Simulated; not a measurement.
# O3Si2K2, PBE0: a self-consistent calculation at fixed positions

Program: an electronic-structure code (development build), plane waves with its own PAW datasets. The cell is a known structure type with other elements put in, at an estimated volume, with no exact symmetry. It was generated, and needn't be a real material.

## Input

Lengths are in Å, energies in eV and positions fractional. Keys for the starting density, mixing and convergence are left out.

```yaml
crystal:
  lattice:
    - [2.84526517, 1.70273077, 4.6501735]
    - [-2.91547333, 1.70415972, 4.69376631]
    - [-0.03386699, -3.29185643, 4.63024222]
  atoms:
    - { symbol: O, position: [0.999742, 0.994442, 0.509778] }
    - { symbol: O, position: [0.497718, 0.992933, 0.004119] }
    - { symbol: O, position: [0.98847, 0.499802, 0.999189] }
    - { symbol: Si, position: [0.236645, 0.246404, 0.237573] }
    - { symbol: Si, position: [0.750753, 0.764603, 0.750321] }
    - { symbol: K, position: [0.017064, 0.001201, 0.996505] }
    - { symbol: K, position: [0.488082, 0.495427, 0.513502] }
kpoints:
  mp_grid: { grid: [2, 2, 2], shift: [0, 0, 0] }
magnetization:
  spin_polarized: false
scf:
  occupations: { method: fermi_dirac }
hamiltonian:
  pseudopotentials: { kind: paw }
  xc: pbe0
basis:
  ecutwfc: 420
```

## Result

The hybrid ran on the mesh above. Its free energy and density were then corrected to a 4×4×4 mesh, by adding the change that a PBE run showed between the two meshes.

- Free energy: -6054.7772 eV per cell, -864.9682 eV per atom (its zero depends on the PAW datasets)
- Valence electrons: 44
- k-points at the start of the run: 8
- Spin: not polarised

Electrons near each atom are the smooth valence density's integral over a sphere (radii in Å: O 0.95, Si 1.40, K 1.40). The spheres may overlap, only waves up to 11 Å⁻¹ are summed, and the values aren't ionic charges.

| Atom | Electrons |
|---|---|
| O 1 | 5.66 |
| O 2 | 5.67 |
| O 3 | 5.67 |
| Si 4 | 3.28 |
| Si 5 | 3.36 |
| K 6 | 7.86 |
| K 7 | 7.86 |

Long-wave Fourier components of the smooth valence density, as its integral over the cell times exp(-iG·r), in electrons:

| h k l | d, Å | Re | Im |
|---|---|---|---|
| 0 1 0 | 4.732 | 5.70 | 0.19 |
| 1 0 0 | 4.692 | 5.58 | -0.90 |
| 0 0 1 | 4.679 | 5.61 | 0.95 |
| 1 1 1 | 4.657 | -16.9 | -1.24 |
| 1 1 0 | 4.095 | 3.75 | -0.60 |
| 0 1 1 | 4.069 | 3.80 | -0.07 |
| 1 0 1 | 4.021 | 3.80 | -0.09 |
| 1 2 1 | 2.891 | 6.79 | -0.27 |
| 0 1 -1 | 2.883 | 7.04 | 0.15 |
| 1 0 -1 | 2.882 | 6.96 | -0.03 |
| 1 -1 0 | 2.880 | 7.03 | -0.44 |
| 2 1 1 | 2.855 | 6.60 | -0.73 |
| 1 1 2 | 2.840 | 6.58 | -1.31 |
| 1 2 0 | 2.476 | 4.13 | -0.88 |

This state isn't known to be the ground state.
